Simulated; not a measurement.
# S4As4Sc4, PBE: a self-consistent calculation at fixed positions

Program: an electronic-structure code (development build), plane waves with its own PAW datasets. The cell is a known structure type with other elements put in, then strained and with its atoms displaced. It was generated, and needn't be a real material.

## Input

Lengths are in Å, energies in eV and positions fractional. Keys for the starting density, mixing and convergence are left out.

```yaml
crystal:
  lattice:
    - [3.648301, 0.048047, 0.121092]
    - [0.048053, 3.780512, 0.037211]
    - [0.529427, 0.162669, 16.872983]
  atoms:
    - { symbol: S, position: [0.2545, 0.743876, 0.194234] }
    - { symbol: S, position: [0.257377, 0.777792, 0.690211] }
    - { symbol: S, position: [0.775154, 0.247947, 0.813048] }
    - { symbol: S, position: [0.748049, 0.234568, 0.317301] }
    - { symbol: As, position: [0.218544, 0.24817, 0.00114] }
    - { symbol: As, position: [0.262482, 0.252304, 0.499075] }
    - { symbol: As, position: [0.740878, 0.73825, 0.999465] }
    - { symbol: As, position: [0.731548, 0.76649, 0.500631] }
    - { symbol: Sc, position: [0.242737, 0.751156, 0.360231] }
    - { symbol: Sc, position: [0.243958, 0.762794, 0.860883] }
    - { symbol: Sc, position: [0.757474, 0.24375, 0.644329] }
    - { symbol: Sc, position: [0.745555, 0.234715, 0.142033] }
kpoints:
  mp_grid: { grid: [5, 5, 1], shift: [0.0, 0.5, 0.5] }
magnetization:
  spin_polarized: false
scf:
  occupations: { method: fermi_dirac }
  lower_state_search: "off"
hamiltonian:
  pseudopotentials: { kind: paw }
  xc: pbe
basis:
  ecutwfc: 420
```

## Result

- Free energy: -31591.6181 eV per cell, -2632.6348 eV per atom (its zero depends on the PAW datasets)
- Energy extrapolated to zero smearing: -31591.6078 eV per cell
- Valence electrons: 128
- k-points at the start of the run: 13
- Spin: not polarised

Electrons near each atom are the smooth valence density's integral over a sphere (radii in Å: S 1.32, As 1.40, Sc 1.40). The spheres may overlap, only waves up to 11 Å⁻¹ are summed, and the values aren't ionic charges.

| Atom | Electrons |
|---|---|
| S 1 | 5.32 |
| S 2 | 5.34 |
| S 3 | 5.33 |
| S 4 | 5.34 |
| As 5 | 14.15 |
| As 6 | 14.14 |
| As 7 | 14.15 |
| As 8 | 14.14 |
| Sc 9 | 9.43 |
| Sc 10 | 9.41 |
| Sc 11 | 9.40 |
| Sc 12 | 9.37 |

Long-wave Fourier components of the smooth valence density, as its integral over the cell times exp(-iG·r), in electrons:

| h k l | d, Å | Re | Im |
|---|---|---|---|
| 0 0 1 | 16.844 | -0.13 | -0.01 |
| 0 0 2 | 8.422 | 32.7 | 0.87 |
| 0 0 3 | 5.615 | 0.52 | -0.51 |
| 0 0 4 | 4.211 | 19.2 | 1.22 |
| 0 1 0 | 3.779 | 2.90 | -0.10 |
| 0 1 1 | 3.702 | -1.48 | 0.52 |
| 0 1 -1 | 3.673 | -1.53 | -0.55 |
| 1 0 0 | 3.642 | 0.40 | 0.10 |
| 1 0 1 | 3.608 | 3.26 | 1.14 |
| 1 0 -1 | 3.513 | 3.87 | -0.56 |
| 0 1 2 | 3.472 | -18.8 | -0.23 |
| 0 1 -2 | 3.425 | 17.4 | 0.54 |
| 1 0 2 | 3.424 | 17.2 | 0.89 |
| 0 0 5 | 3.369 | -0.33 | -0.37 |

This state isn't known to be the ground state.
